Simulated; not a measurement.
# Rh4Tb2, a composed functional: a self-consistent calculation at fixed positions

Program: an electronic-structure code (development build), plane waves with its own PAW datasets. The cell is a known structure type with other elements put in, then strained and with its atoms displaced. It was generated, and needn't be a real material.

## Input

Lengths are in Å, energies in eV and positions fractional. Keys for the starting density, mixing and convergence are left out.

```yaml
crystal:
  lattice:
    - [-0.001795, 3.710702, 3.708912]
    - [3.705512, -0.001186, 3.708304]
    - [3.70341, 3.707991, 0.000916]
  atoms:
    - { symbol: Rh, position: [0.625548, 0.610777, 0.628736] }
    - { symbol: Rh, position: [0.12322, 0.602079, 0.675272] }
    - { symbol: Rh, position: [0.560821, 0.639846, 0.137504] }
    - { symbol: Rh, position: [0.613689, 0.091662, 0.640396] }
    - { symbol: Tb, position: [0.99648, 0.991993, 0.034417] }
    - { symbol: Tb, position: [0.228749, 0.298104, 0.212583] }
kpoints:
  mp_grid: { grid: [4, 4, 4], shift: [0.0, 0.0, 0.0] }
magnetization:
  spin_polarized: false
scf:
  occupations: { method: methfessel_paxton, width: 0.0112 }
  lower_state_search: "off"
hamiltonian:
  pseudopotentials: { kind: paw }
  xc:
    exchange: { pbe: { weight: 1.0, kappa: 1.144, mu: 0.1083 } }
    correlation: pbe
basis:
  ecutwfc: 420
```

## Result

- Free energy: -44883.9214 eV per cell, -7480.6536 eV per atom (its zero depends on the PAW datasets)
- Energy extrapolated to zero smearing: -44883.9212 eV per cell
- Valence electrons: 106
- k-points at the start of the run: 36
- Spin: not polarised

Electrons near each atom are the smooth valence density's integral over a sphere (radii in Å: Rh 1.40, Tb 1.40). The spheres may overlap, only waves up to 11 Å⁻¹ are summed, and the values aren't ionic charges.

| Atom | Electrons |
|---|---|
| Rh 1 | 16.45 |
| Rh 2 | 16.49 |
| Rh 3 | 16.49 |
| Rh 4 | 16.45 |
| Tb 5 | 17.06 |
| Tb 6 | 17.10 |

Long-wave Fourier components of the smooth valence density, as its integral over the cell times exp(-iG·r), in electrons:

| h k l | d, Å | Re | Im |
|---|---|---|---|
| 1 0 0 | 4.283 | -5.97 | -0.17 |
| 0 1 0 | 4.282 | -8.18 | 6.49 |
| 1 1 1 | 4.281 | -3.22 | -7.83 |
| 0 0 1 | 4.279 | 2.45 | 4.58 |
| 1 0 1 | 3.710 | -0.24 | -8.69 |
| 1 1 0 | 3.708 | -0.35 | 3.24 |
| 0 1 1 | 3.705 | -0.74 | -1.36 |
| 2 1 1 | 2.623 | 18.3 | 9.61 |
| 1 -1 0 | 2.623 | 18.7 | 10.3 |
| 0 1 -1 | 2.622 | 18.2 | -0.06 |
| 1 2 1 | 2.621 | 21.0 | -7.31 |
| 1 0 -1 | 2.621 | 21.7 | -4.27 |
| 1 1 2 | 2.620 | 18.5 | -5.90 |
| 2 0 1 | 2.238 | 21.8 | 13.2 |

This state isn't known to be the ground state.
